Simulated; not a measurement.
# Ni5Dy, PBE: a self-consistent calculation at fixed positions

Program: an electronic-structure code (development build), plane waves with its own PAW datasets. The cell is a known structure type with other elements put in, then strained and with its atoms displaced. It was generated, and needn't be a real material.

## Input

Lengths are in Å, energies in eV and positions fractional. Keys for the starting density, mixing and convergence are left out.

```yaml
crystal:
  lattice:
    - [2.41369, 4.102038, -0.017238]
    - [-2.426141, 4.109227, -0.005361]
    - [-0.009938, -0.010917, 4.019114]
  atoms:
    - { symbol: Ni, position: [0.3433, 0.331246, 0.981895], spin: 2.0 }
    - { symbol: Ni, position: [0.650358, 0.712636, 0.981167], spin: 2.0 }
    - { symbol: Ni, position: [0.475675, 0.491891, 0.472237], spin: 2.0 }
    - { symbol: Ni, position: [0.523115, 0.994575, 0.49583], spin: 2.0 }
    - { symbol: Ni, position: [0.00075, 0.49361, 0.499364], spin: 2.0 }
    - { symbol: Dy, position: [0.966507, 0.011756, 0.021867], spin: 5.0 }
kpoints:
  mp_grid: { grid: [4, 4, 5], shift: [0.0, 0.0, 0.0] }
magnetization:
  spin_polarized: true
scf:
  occupations: { method: methfessel_paxton, width: 0.1283 }
hamiltonian:
  pseudopotentials: { kind: paw }
  xc: pbe
basis:
  ecutwfc: 420
```

## Result

- Free energy: -39805.0613 eV per cell, -6634.1769 eV per atom (its zero depends on the PAW datasets)
- Energy extrapolated to zero smearing: -39805.0575 eV per cell
- Valence electrons: 110
- k-points at the start of the run: 42
- Spin: collinear
- Total spin moment of the cell: about 6.9 μB

Electrons near each atom are the smooth valence density's integral over a sphere (radii in Å: Ni 1.38, Dy 1.40). The spheres may overlap, only waves up to 11 Å⁻¹ are summed, and the values aren't ionic charges. The spin moments are the program's own, from other spheres that don't overlap.

| Atom | Electrons | Spin moment, μB |
|---|---|---|
| Ni 1 | 18.00 | 0.41 |
| Ni 2 | 17.92 | 0.41 |
| Ni 3 | 17.98 | 0.52 |
| Ni 4 | 18.04 | 0.49 |
| Ni 5 | 17.90 | 0.50 |
| Dy 6 | 17.95 | 4.75 |

Long-wave Fourier components of the smooth valence density, as its integral over the cell times exp(-iG·r), in electrons:

| h k l | d, Å | Re | Im |
|---|---|---|---|
| 0 1 0 | 4.175 | -11.3 | -0.47 |
| 1 0 0 | 4.164 | -17.8 | 2.67 |
| 1 1 0 | 4.106 | -17.6 | 8.38 |
| 0 0 1 | 4.019 | -0.32 | -1.64 |
| 1 0 -1 | 2.902 | 9.56 | 3.20 |
| 0 1 1 | 2.898 | 15.2 | 0.43 |
| 0 1 -1 | 2.893 | 16.1 | 1.94 |
| 1 0 1 | 2.882 | 9.57 | 1.55 |
| 1 1 -1 | 2.880 | 10.4 | 4.97 |
| 1 1 1 | 2.864 | 11.5 | -5.50 |
| 1 -1 0 | 2.420 | 21.2 | 10.5 |
| 1 2 0 | 2.385 | 21.2 | -6.47 |
| 2 1 0 | 2.379 | 21.8 | -6.40 |
| 0 2 0 | 2.087 | 25.9 | 5.72 |

This state isn't known to be the ground state. An open f shell has many self-consistent states, and a run often ends in a higher one.
